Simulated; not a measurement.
# Ti8C4S4Se, PBE: a self-consistent calculation at fixed positions

Program: an electronic-structure code (development build), plane waves with its own PAW datasets. The cell is a crystal's, with a point defect. It was generated, and needn't be a real material.

## Input

Lengths are in Å, energies in eV and positions fractional. Keys for the starting density, mixing and convergence are left out.

```yaml
crystal:
  lattice:
    - [4.85444, 2.667959, -0.030296]
    - [-1.652452, 2.727378, -0.009374]
    - [-0.036501, -0.05884, 11.545344]
  atoms:
    - { symbol: Ti, position: [0.16367, 0.466786, 0.102117] }
    - { symbol: Ti, position: [0.679273, 0.035713, 0.107623] }
    - { symbol: Ti, position: [0.32717, 0.018979, 0.597996] }
    - { symbol: Ti, position: [0.819349, 0.517968, 0.609469] }
    - { symbol: Ti, position: [0.157483, 0.459219, 0.409141] }
    - { symbol: Ti, position: [0.676271, 0.993407, 0.409585] }
    - { symbol: Ti, position: [0.335252, 0.008082, 0.894611] }
    - { symbol: Ti, position: [0.852895, 0.498113, 0.895773] }
    - { symbol: C, position: [0.998436, 0.97125, 0.001806] }
    - { symbol: C, position: [0.495464, 0.509808, 0.998996] }
    - { symbol: C, position: [0.023308, 0.988054, 0.503974] }
    - { symbol: C, position: [0.499424, 0.483176, 0.514525] }
    - { symbol: S, position: [0.315574, 0.987336, 0.253128] }
    - { symbol: S, position: [0.825043, 0.48889, 0.238174] }
    - { symbol: S, position: [0.193075, 0.524387, 0.754458] }
    - { symbol: S, position: [0.642433, 0.987689, 0.750867] }
    - { symbol: Se, position: [0.969205, 0.935723, 0.736314] }
kpoints:
  mp_grid: { grid: [3, 6, 2], shift: [0.0, 0.5, 0.5] }
magnetization:
  spin_polarized: false
scf:
  occupations: { method: fermi_dirac }
  lower_state_search: "off"
hamiltonian:
  pseudopotentials: { kind: paw }
  xc: pbe
basis:
  ecutwfc: 420
```

## Result

- Free energy: -30080.9902 eV per cell, -1769.4700 eV per atom (its zero depends on the PAW datasets)
- Energy extrapolated to zero smearing: -30080.8494 eV per cell
- Valence electrons: 152
- k-points at the start of the run: 18
- Spin: not polarised

Electrons near each atom are the smooth valence density's integral over a sphere (radii in Å: Ti 1.40, C 1.06, S 1.32, Se 1.40). The spheres may overlap, only waves up to 11 Å⁻¹ are summed, and the values aren't ionic charges.

| Atom | Electrons |
|---|---|
| Ti 1 | 11.29 |
| Ti 2 | 11.34 |
| Ti 3 | 11.77 |
| Ti 4 | 11.92 |
| Ti 5 | 11.34 |
| Ti 6 | 11.08 |
| Ti 7 | 11.49 |
| Ti 8 | 11.52 |
| C 9 | 3.90 |
| C 10 | 3.78 |
| C 11 | 4.01 |
| C 12 | 3.95 |
| S 13 | 5.53 |
| S 14 | 5.67 |
| S 15 | 6.63 |
| S 16 | 6.44 |
| Se 17 | 17.48 |

Long-wave Fourier components of the smooth valence density, as its integral over the cell times exp(-iG·r), in electrons:

| h k l | d, Å | Re | Im |
|---|---|---|---|
| 0 0 1 | 11.545 | -2.09 | 17.4 |
| 0 0 2 | 5.772 | 5.47 | -4.63 |
| 1 0 0 | 5.534 | 15.0 | 1.91 |
| 1 0 -1 | 5.012 | 1.76 | -11.2 |
| 1 0 1 | 4.969 | -1.15 | 11.0 |
| 1 0 -2 | 4.017 | -13.2 | -2.51 |
| 1 0 2 | 3.973 | -8.40 | -4.37 |
| 0 0 3 | 3.848 | -2.56 | -12.0 |
| 0 1 0 | 3.186 | 10.5 | 0.24 |
| 1 0 -3 | 3.176 | -0.14 | 13.2 |
| 1 0 3 | 3.143 | 6.00 | -10.4 |
| 0 1 -1 | 3.076 | 5.58 | -10.4 |
| 0 1 1 | 3.066 | -9.52 | 7.96 |
| 0 0 4 | 2.886 | -17.0 | 6.40 |

This state isn't known to be the ground state.
